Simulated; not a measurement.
# As8Na8, PBE: a self-consistent calculation at fixed positions

Program: an electronic-structure code (development build), plane waves with its own PAW datasets. The cell is a known structure type with other elements put in, at an estimated volume. It was generated, and needn't be a real material.

## Input

Lengths are in Å, energies in eV and positions fractional. Keys for the starting density, mixing and convergence are left out.

```yaml
crystal:
  lattice:
    - [6.263708, 0.0, 0.0]
    - [0.0, 5.853942, 0.0]
    - [0.0, 0.0, 10.521121]
  atoms:
    - { symbol: As, position: [0.4287, 0.402, 0.1341] }
    - { symbol: As, position: [0.0713, 0.598, 0.6341] }
    - { symbol: As, position: [0.9287, 0.098, 0.8659] }
    - { symbol: As, position: [0.5713, 0.902, 0.3659] }
    - { symbol: As, position: [0.3086, 0.1404, 0.2838] }
    - { symbol: As, position: [0.1914, 0.8596, 0.7838] }
    - { symbol: As, position: [0.8086, 0.3596, 0.7162] }
    - { symbol: As, position: [0.6914, 0.6404, 0.2162] }
    - { symbol: Na, position: [0.4174, 0.9089, 0.0318] }
    - { symbol: Na, position: [0.0826, 0.0911, 0.5318] }
    - { symbol: Na, position: [0.9174, 0.5911, 0.9682] }
    - { symbol: Na, position: [0.5826, 0.4089, 0.4682] }
    - { symbol: Na, position: [0.1338, 0.6367, 0.3313] }
    - { symbol: Na, position: [0.3662, 0.3633, 0.8313] }
    - { symbol: Na, position: [0.6338, 0.8633, 0.6687] }
    - { symbol: Na, position: [0.8662, 0.1367, 0.1687] }
kpoints:
  mp_grid: { grid: [3, 3, 2], shift: [0.5, 0.0, 0.5] }
magnetization:
  spin_polarized: false
scf:
  occupations: { method: fermi_dirac, width: 0.0964 }
  lower_state_search: "off"
hamiltonian:
  pseudopotentials: { kind: paw }
  xc: pbe
basis:
  ecutwfc: 420
```

## Result

- Free energy: -50745.5526 eV per cell, -3171.5970 eV per atom (its zero depends on the PAW datasets)
- Energy extrapolated to zero smearing: -50745.5502 eV per cell
- Valence electrons: 192
- k-points at the start of the run: 4
- Spin: not polarised

Electrons near each atom are the smooth valence density's integral over a sphere (radii in Å: As 1.40, Na 1.40). The spheres may overlap, only waves up to 11 Å⁻¹ are summed, and the values aren't ionic charges.

| Atom | Electrons |
|---|---|
| As 1 | 14.24 |
| As 2 | 14.24 |
| As 3 | 14.24 |
| As 4 | 14.24 |
| As 5 | 14.28 |
| As 6 | 14.28 |
| As 7 | 14.28 |
| As 8 | 14.28 |
| Na 9 | 8.26 |
| Na 10 | 8.26 |
| Na 11 | 8.26 |
| Na 12 | 8.26 |
| Na 13 | 8.25 |
| Na 14 | 8.25 |
| Na 15 | 8.25 |
| Na 16 | 8.25 |

Long-wave Fourier components of the smooth valence density, as its integral over the cell times exp(-iG·r), in electrons:

| h k l | d, Å | Re | Im |
|---|---|---|---|
| 1 0 1 | 5.382 | 0.00 | 40.5 |
| 1 0 -1 | 5.382 | 0.00 | -40.5 |
| 0 0 2 | 5.261 | -40.7 | 0.00 |
| 0 1 1 | 5.115 | 0.00 | -6.40 |
| 0 1 -1 | 5.115 | 0.00 | -6.40 |
| 1 1 0 | 4.277 | 0.00 | -9.44 |
| 1 -1 0 | 4.277 | 0.00 | -9.44 |
| 1 0 2 | 4.028 | 10.9 | 0.00 |
| 1 0 -2 | 4.028 | -10.9 | 0.00 |
| 1 1 1 | 3.962 | 10.6 | 25.9 |
| 1 1 -1 | 3.962 | 10.6 | -25.9 |
| 1 -1 1 | 3.962 | 10.6 | -25.9 |
| 1 -1 -1 | 3.962 | 10.6 | 25.9 |
| 0 1 2 | 3.913 | 0.00 | 24.3 |

This state isn't known to be the ground state.
